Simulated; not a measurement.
# Pt3SiY, r2SCAN: a self-consistent calculation at fixed positions

Program: an electronic-structure code (development build), plane waves with its own PAW datasets. The cell is a known structure type with other elements put in, at an estimated volume. It was generated, and needn't be a real material.

## Input

Lengths are in Å, energies in eV and positions fractional. Keys for the starting density, mixing and convergence are left out.

```yaml
crystal:
  lattice:
    - [4.042645, 0.0, 0.0]
    - [0.0, 4.042645, 0.0]
    - [0.0, 0.0, 5.124034]
  atoms:
    - { symbol: Pt, position: [0.5, 0.5, 0.1201] }
    - { symbol: Si, position: [0.5, 0.5, 0.68] }
    - { symbol: Pt, position: [0.0, 0.5, 0.5209] }
    - { symbol: Pt, position: [0.5, 0.0, 0.5209] }
    - { symbol: "Y", position: [0.0, 0.0, 0.0] }
kpoints:
  mp_grid: { grid: [5, 5, 4], shift: [0.0, 0.0, 0.0] }
magnetization:
  spin_polarized: false
scf:
  occupations: { method: fermi_dirac }
  lower_state_search: "off"
hamiltonian:
  pseudopotentials: { kind: paw }
  xc: r2scan
basis:
  ecutwfc: 500
```

## Result

- Free energy: -42113.6476 eV per cell, -8422.7295 eV per atom (its zero depends on the PAW datasets)
- Energy extrapolated to zero smearing: -42113.6072 eV per cell
- Valence electrons: 69
- k-points at the start of the run: 18
- Spin: not polarised

Electrons near each atom are the smooth valence density's integral over a sphere (radii in Å: Pt 1.40, Si 1.40, Y 1.40). The spheres may overlap, only waves up to 11 Å⁻¹ are summed, and the values aren't ionic charges.

| Atom | Electrons |
|---|---|
| Pt 1 | 17.31 |
| Si 2 | 5.38 |
| Pt 3 | 17.44 |
| Pt 4 | 17.44 |
| Y 5 | 8.82 |

Long-wave Fourier components of the smooth valence density, as its integral over the cell times exp(-iG·r), in electrons:

| h k l | d, Å | Re | Im |
|---|---|---|---|
| 0 0 1 | 5.124 | -11.7 | -3.93 |
| 0 1 0 | 4.043 | -8.61 | 0.00 |
| 1 0 0 | 4.043 | -8.61 | 0.00 |
| 0 1 1 | 3.174 | -2.39 | 6.65 |
| 0 1 -1 | 3.174 | -2.39 | -6.65 |
| 1 0 1 | 3.174 | -2.39 | 6.65 |
| 1 0 -1 | 3.174 | -2.39 | -6.65 |
| 1 1 0 | 2.859 | -4.58 | 0.00 |
| 1 -1 0 | 2.859 | -4.58 | 0.00 |
| 0 0 2 | 2.562 | 22.3 | -14.6 |
| 1 1 1 | 2.496 | 28.0 | -7.95 |
| 1 1 -1 | 2.496 | 28.0 | 7.95 |
| 1 -1 1 | 2.496 | 28.0 | -7.95 |
| 1 -1 -1 | 2.496 | 28.0 | 7.95 |

This state isn't known to be the ground state.
